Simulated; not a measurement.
# Ni2O2, r2SCAN: a self-consistent calculation at fixed positions

Program: an electronic-structure code (development build), plane waves with its own PAW datasets. The cell is a known structure type with other elements put in, at an estimated volume. It was generated, and needn't be a real material.

## Input

Lengths are in Å, energies in eV and positions fractional. Keys for the starting density, mixing and convergence are left out.

```yaml
crystal:
  lattice:
    - [2.07937988, 2.07937988, 0.0]
    - [-2.07937988, 2.07937988, 0.0]
    - [0.0, 0.0, 4.15875977]
  atoms:
    - { symbol: Ni, position: [0.0, 0.0, 0.0], spin: 2.0 }
    - { symbol: Ni, position: [0.5, 0.5, 0.5], spin: 2.0 }
    - { symbol: O, position: [0.0, 0.0, 0.5] }
    - { symbol: O, position: [0.5, 0.5, 0.0] }
kpoints:
  mp_grid: { grid: [6, 6, 4], shift: [0.5, 0.5, 0.0] }
magnetization:
  spin_polarized: true
scf:
  occupations: { method: fermi_dirac, width: 0.0163 }
hamiltonian:
  pseudopotentials: { kind: paw }
  xc: r2scan
basis:
  ecutwfc: 500
```

## Result

- Free energy: -12826.8650 eV per cell, -3206.7163 eV per atom (its zero depends on the PAW datasets)
- Energy extrapolated to zero smearing: -12826.8650 eV per cell
- Valence electrons: 48
- k-points at the start of the run: 18
- Spin: collinear
- Total spin moment of the cell: about 4.0 μB

Electrons near each atom are the smooth valence density's integral over a sphere (radii in Å: Ni 1.38, O 0.95). The spheres may overlap, only waves up to 11 Å⁻¹ are summed, and the values aren't ionic charges. The spin moments are the program's own, from other spheres that don't overlap.

| Atom | Electrons | Spin moment, μB |
|---|---|---|
| Ni 1 | 17.70 | 1.67 |
| Ni 2 | 17.70 | 1.67 |
| O 3 | 5.77 | 0.29 |
| O 4 | 5.77 | 0.29 |

Long-wave Fourier components of the smooth valence density, as its integral over the cell times exp(-iG·r), in electrons:

| h k l | d, Å | Re | Im |
|---|---|---|---|
| 0 1 1 | 2.401 | 16.4 | 0.00 |
| 0 1 -1 | 2.401 | 16.4 | 0.00 |
| 1 0 1 | 2.401 | 16.4 | 0.00 |
| 1 0 -1 | 2.401 | 16.4 | 0.00 |
| 0 0 2 | 2.079 | 28.0 | 0.00 |
| 1 1 0 | 2.079 | 28.0 | 0.00 |
| 1 -1 0 | 2.079 | 28.0 | 0.00 |
| 1 1 2 | 1.470 | 18.8 | 0.00 |
| 1 1 -2 | 1.470 | 18.8 | 0.00 |
| 1 -1 2 | 1.470 | 18.8 | 0.00 |
| 1 -1 -2 | 1.470 | 18.8 | 0.00 |
| 0 2 0 | 1.470 | 18.8 | 0.00 |
| 2 0 0 | 1.470 | 18.8 | 0.00 |
| 0 1 3 | 1.254 | 9.99 | 0.00 |

This state isn't known to be the ground state.
